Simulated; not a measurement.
# CaTiO3, PBE0: a self-consistent calculation at fixed positions

Program: an electronic-structure code (development build), plane waves with its own PAW datasets. The cell matches entry 1567490 of the Crystallography Open Database, at 0.977 times its volume per atom.

## Input

Lengths are in Å, energies in eV and positions fractional. Keys for the starting density, mixing and convergence are left out.

```yaml
crystal:
  lattice:
    - [3.86623951, 0.0, 0.0]
    - [0.0, 3.86623951, 0.0]
    - [0.0, 0.0, 3.86623951]
  atoms:
    - { symbol: Ca, position: [0.0, 0.0, 0.0], spin: 0.0 }
    - { symbol: Ti, position: [0.5, 0.5, 0.5], spin: 1.0 }
    - { symbol: O, position: [0.0, 0.5, 0.5], spin: 0.0 }
    - { symbol: O, position: [0.5, 0.0, 0.5], spin: 0.0 }
    - { symbol: O, position: [0.5, 0.5, 0.0], spin: 0.0 }
kpoints:
  mp_grid: { grid: [3, 3, 3], shift: [0, 0, 0] }
magnetization:
  spin_polarized: true
scf:
  occupations: { method: fermi_dirac }
hamiltonian:
  pseudopotentials: { kind: paw }
  xc: pbe0
basis:
  ecutwfc: 420
```

## Result

The hybrid ran on the mesh above. Its free energy and density were then corrected to a 5×5×5 mesh, by adding the change that a PBE run showed between the two meshes.

- Free energy: -6027.5317 eV per cell, -1205.5063 eV per atom (its zero depends on the PAW datasets)
- Valence electrons: 40
- k-points at the start of the run: 4
- Spin: collinear, with every site's spin moment under 0.01 μB

Electrons near each atom are the smooth valence density's integral over a sphere (radii in Å: Ca 1.40, Ti 1.40, O 0.95). The spheres may overlap, only waves up to 11 Å⁻¹ are summed, and the values aren't ionic charges.

| Atom | Electrons |
|---|---|
| Ca 1 | 8.30 |
| Ti 2 | 12.15 |
| O 3 | 5.79 |
| O 4 | 5.79 |
| O 5 | 5.79 |

Long-wave Fourier components of the smooth valence density, as its integral over the cell times exp(-iG·r), in electrons:

| h k l | d, Å | Re | Im |
|---|---|---|---|
| 0 0 1 | 3.866 | -6.89 | 0.00 |
| 0 1 0 | 3.866 | -6.89 | 0.00 |
| 1 0 0 | 3.866 | -6.89 | 0.00 |
| 0 1 1 | 2.734 | 7.42 | 0.00 |
| 0 1 -1 | 2.734 | 7.42 | 0.00 |
| 1 0 1 | 2.734 | 7.42 | 0.00 |
| 1 0 -1 | 2.734 | 7.42 | 0.00 |
| 1 1 0 | 2.734 | 7.42 | 0.00 |
| 1 -1 0 | 2.734 | 7.42 | 0.00 |
| 1 1 1 | 2.232 | 9.32 | 0.00 |
| 1 1 -1 | 2.232 | 9.32 | 0.00 |
| 1 -1 1 | 2.232 | 9.32 | 0.00 |
| 1 -1 -1 | 2.232 | 9.32 | 0.00 |
| 0 0 2 | 1.933 | 16.6 | 0.00 |

This state isn't known to be the ground state. A hybrid can settle in a wrong state on a partly filled d or f shell, so these values are doubtful.
